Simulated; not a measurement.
# ReSi2Al2, HSE06: a self-consistent calculation at fixed positions

Program: an electronic-structure code (development build), plane waves with its own PAW datasets. The cell is a known structure type with other elements put in, then strained and with its atoms displaced. It was generated, and needn't be a real material.

## Input

Lengths are in Å, energies in eV and positions fractional. Keys for the starting density, mixing and convergence are left out.

```yaml
crystal:
  lattice:
    - [3.915381, 0.059532, -0.045717]
    - [-1.906134, 3.378862, -0.022345]
    - [-0.072831, -0.083154, 6.061344]
  atoms:
    - { symbol: Re, position: [0.024702, 0.026182, 0.057264] }
    - { symbol: Si, position: [0.384743, 0.678332, 0.279759] }
    - { symbol: Si, position: [0.649416, 0.345518, 0.743227] }
    - { symbol: Al, position: [0.394694, 0.729756, 0.664297] }
    - { symbol: Al, position: [0.710788, 0.389554, 0.367188] }
kpoints:
  mp_grid: { grid: [3, 3, 2], shift: [0, 0, 0] }
magnetization:
  spin_polarized: false
scf:
  occupations: { method: cold, width: 0.0597 }
hamiltonian:
  pseudopotentials: { kind: paw }
  xc: hse06
basis:
  ecutwfc: 420
```

## Result

The hybrid ran on the mesh above. Its free energy and density were then corrected to a 5×5×3 mesh, by adding the change that a PBE run showed between the two meshes.

- Free energy: -13212.8091 eV per cell, -2642.5618 eV per atom (its zero depends on the PAW datasets)
- Valence electrons: 29
- k-points at the start of the run: 10
- Spin: not polarised

Electrons near each atom are the smooth valence density's integral over a sphere (radii in Å: Re 1.40, Si 1.40, Al 1.40). The spheres may overlap, only waves up to 11 Å⁻¹ are summed, and the values aren't ionic charges.

| Atom | Electrons |
|---|---|
| Re 1 | 13.41 |
| Si 2 | 3.96 |
| Si 3 | 3.82 |
| Al 4 | 2.69 |
| Al 5 | 2.69 |

Long-wave Fourier components of the smooth valence density, as its integral over the cell times exp(-iG·r), in electrons:

| h k l | d, Å | Re | Im |
|---|---|---|---|
| 0 0 1 | 6.059 | 8.87 | -4.27 |
| 1 0 0 | 3.438 | 6.19 | -0.92 |
| 0 1 0 | 3.406 | 6.94 | -1.14 |
| 1 -1 0 | 3.350 | 7.66 | 0.10 |
| 1 0 -1 | 3.034 | 9.63 | 1.80 |
| 0 0 2 | 3.029 | 3.68 | -5.31 |
| 0 1 -1 | 3.003 | 7.27 | 1.34 |
| 1 0 1 | 2.948 | 6.46 | -4.18 |
| 1 -1 -1 | 2.940 | 6.48 | 3.08 |
| 0 1 1 | 2.936 | 8.51 | -4.12 |
| 1 -1 1 | 2.924 | 9.14 | -3.01 |
| 1 0 -2 | 2.312 | 5.03 | 3.00 |
| 0 1 -2 | 2.294 | 5.37 | 3.15 |
| 1 -1 -2 | 2.255 | 4.44 | 3.78 |

This state isn't known to be the ground state.
